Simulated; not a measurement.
# C2OH, PBE: a self-consistent calculation at fixed positions

Program: an electronic-structure code (development build), plane waves with its own PAW datasets. The system is an isolated atom, molecule or cluster in a periodic box.

## Input

Lengths are in Å, energies in eV and positions fractional. Keys for the starting density, mixing and convergence are left out.

```yaml
crystal:
  lattice:
    - [8.128289, 0.0, 0.0]
    - [0.0, 9.714165, 0.0]
    - [0.0, 0.0, 10.388791]
  atoms:
    - { symbol: C, position: [0.512399379, 0.501173483, 0.442958052] }
    - { symbol: C, position: [0.523119741, 0.59501748, 0.529350742], spin: 1.0 }
    - { symbol: O, position: [0.500911621, 0.40498252, 0.367888809] }
    - { symbol: H, position: [0.476880259, 0.585512018, 0.632111191] }
kpoints:
  mp_grid: { grid: [1, 1, 1], shift: [0.0, 0.0, 0.0] }
magnetization:
  spin_polarized: true
scf:
  occupations: { method: gaussian, width: 0.1009 }
hamiltonian:
  pseudopotentials: { kind: paw }
  xc: pbe
basis:
  ecutwfc: 420
```

## Result

- Free energy: -1080.8687 eV per cell, -270.2172 eV per atom (its zero depends on the PAW datasets)
- Energy extrapolated to zero smearing: -1080.8687 eV per cell
- Valence electrons: 15
- k-points at the start of the run: 1
- Spin: collinear
- Total spin moment of the cell: about 1.0 μB

Electrons near each atom are the smooth valence density's integral over a sphere (radii in Å: C 1.06, O 0.95, H 0.66). The spheres may overlap, only waves up to 11 Å⁻¹ are summed, and the values aren't ionic charges. The spin moments are the program's own, from other spheres that don't overlap.

| Atom | Electrons | Spin moment, μB |
|---|---|---|
| C 1 | 5.06 | 0.01 |
| C 2 | 4.24 | 0.13 |
| O 3 | 5.83 | 0.16 |
| H 4 | 0.77 | -0.01 |

Long-wave Fourier components of the smooth valence density, as its integral over the cell times exp(-iG·r), in electrons:

| h k l | d, Å | Re | Im |
|---|---|---|---|
| 0 0 1 | 10.389 | -11.9 | -4.34 |
| 0 1 0 | 9.714 | -12.4 | -0.64 |
| 1 0 0 | 8.128 | -14.0 | 0.78 |
| 0 1 1 | 7.096 | 6.79 | 3.40 |
| 0 1 -1 | 7.096 | 12.9 | -3.88 |
| 1 0 1 | 6.402 | 11.1 | 3.39 |
| 1 0 -1 | 6.402 | 10.9 | -4.86 |
| 1 1 0 | 6.234 | 11.3 | 0.10 |
| 1 -1 0 | 6.234 | 11.8 | -1.35 |
| 1 1 1 | 5.345 | -6.08 | -2.77 |
| 1 1 -1 | 5.345 | -11.7 | 4.19 |
| 1 -1 1 | 5.345 | -12.5 | -2.97 |
| 1 -1 -1 | 5.345 | -6.45 | 3.89 |
| 0 0 2 | 5.194 | 5.03 | 5.44 |

This state isn't known to be the ground state.
